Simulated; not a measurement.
# Mg4Pd4Yb4, a composed functional: a self-consistent calculation at fixed positions

Program: an electronic-structure code (development build), plane waves with its own PAW datasets. The cell is a known structure type with other elements put in, at an estimated volume. It was generated, and needn't be a real material.

## Input

Lengths are in Å, energies in eV and positions fractional. Keys for the starting density, mixing and convergence are left out.

```yaml
crystal:
  lattice:
    - [7.112793, 0.0, 0.0]
    - [0.0, 4.154075, 0.0]
    - [0.0, 0.0, 8.173508]
  atoms:
    - { symbol: Mg, position: [0.1368, 0.25, 0.0623] }
    - { symbol: Mg, position: [0.3632, 0.75, 0.5623] }
    - { symbol: Mg, position: [0.6368, 0.25, 0.4377] }
    - { symbol: Mg, position: [0.8632, 0.75, 0.9377] }
    - { symbol: Pd, position: [0.2748, 0.25, 0.37819] }
    - { symbol: Pd, position: [0.2252, 0.75, 0.87819] }
    - { symbol: Pd, position: [0.7748, 0.25, 0.12181] }
    - { symbol: Pd, position: [0.7252, 0.75, 0.62181] }
    - { symbol: Yb, position: [0.0298, 0.25, 0.67711] }
    - { symbol: Yb, position: [0.4702, 0.75, 0.17711] }
    - { symbol: Yb, position: [0.5298, 0.25, 0.82289] }
    - { symbol: Yb, position: [0.9702, 0.75, 0.32289] }
kpoints:
  mp_grid: { grid: [3, 4, 3], shift: [0.5, 0.0, 0.0] }
magnetization:
  spin_polarized: false
scf:
  occupations: { method: fermi_dirac }
  lower_state_search: standard
hamiltonian:
  pseudopotentials: { kind: paw }
  xc: { exchange: r2scan, correlation: pbe }
basis:
  ecutwfc: 500
```

## Result

- Free energy: -90867.6424 eV per cell, -7572.3035 eV per atom (its zero depends on the PAW datasets)
- Energy extrapolated to zero smearing: -90867.3965 eV per cell
- Valence electrons: 208
- k-points at the start of the run: 12
- Spin: not polarised

Electrons near each atom are the smooth valence density's integral over a sphere (radii in Å: Mg 1.40, Pd 1.40, Yb 1.40). The spheres may overlap, only waves up to 11 Å⁻¹ are summed, and the values aren't ionic charges.

| Atom | Electrons |
|---|---|
| Mg 1 | 9.20 |
| Mg 2 | 9.20 |
| Mg 3 | 9.20 |
| Mg 4 | 9.20 |
| Pd 5 | 17.47 |
| Pd 6 | 17.47 |
| Pd 7 | 17.47 |
| Pd 8 | 17.47 |
| Yb 9 | 22.06 |
| Yb 10 | 22.06 |
| Yb 11 | 22.06 |
| Yb 12 | 22.06 |

Long-wave Fourier components of the smooth valence density, as its integral over the cell times exp(-iG·r), in electrons:

| h k l | d, Å | Re | Im |
|---|---|---|---|
| 1 0 1 | 5.366 | -8.06 | 0.00 |
| 1 0 -1 | 5.366 | -8.06 | 0.00 |
| 0 0 2 | 4.087 | -21.4 | 0.00 |
| 0 1 1 | 3.703 | 16.4 | 0.00 |
| 0 1 -1 | 3.703 | -16.4 | 0.00 |
| 2 0 0 | 3.556 | 12.1 | 0.00 |
| 1 0 2 | 3.543 | 25.0 | 0.00 |
| 1 0 -2 | 3.543 | -25.0 | 0.00 |
| 1 1 1 | 3.285 | 20.6 | 0.00 |
| 1 1 -1 | 3.285 | 20.6 | 0.00 |
| 1 -1 1 | 3.285 | -20.6 | 0.00 |
| 1 -1 -1 | 3.285 | -20.6 | 0.00 |
| 2 0 1 | 3.261 | 22.0 | 0.00 |
| 2 0 -1 | 3.261 | -22.0 | 0.00 |

This state isn't known to be the ground state.
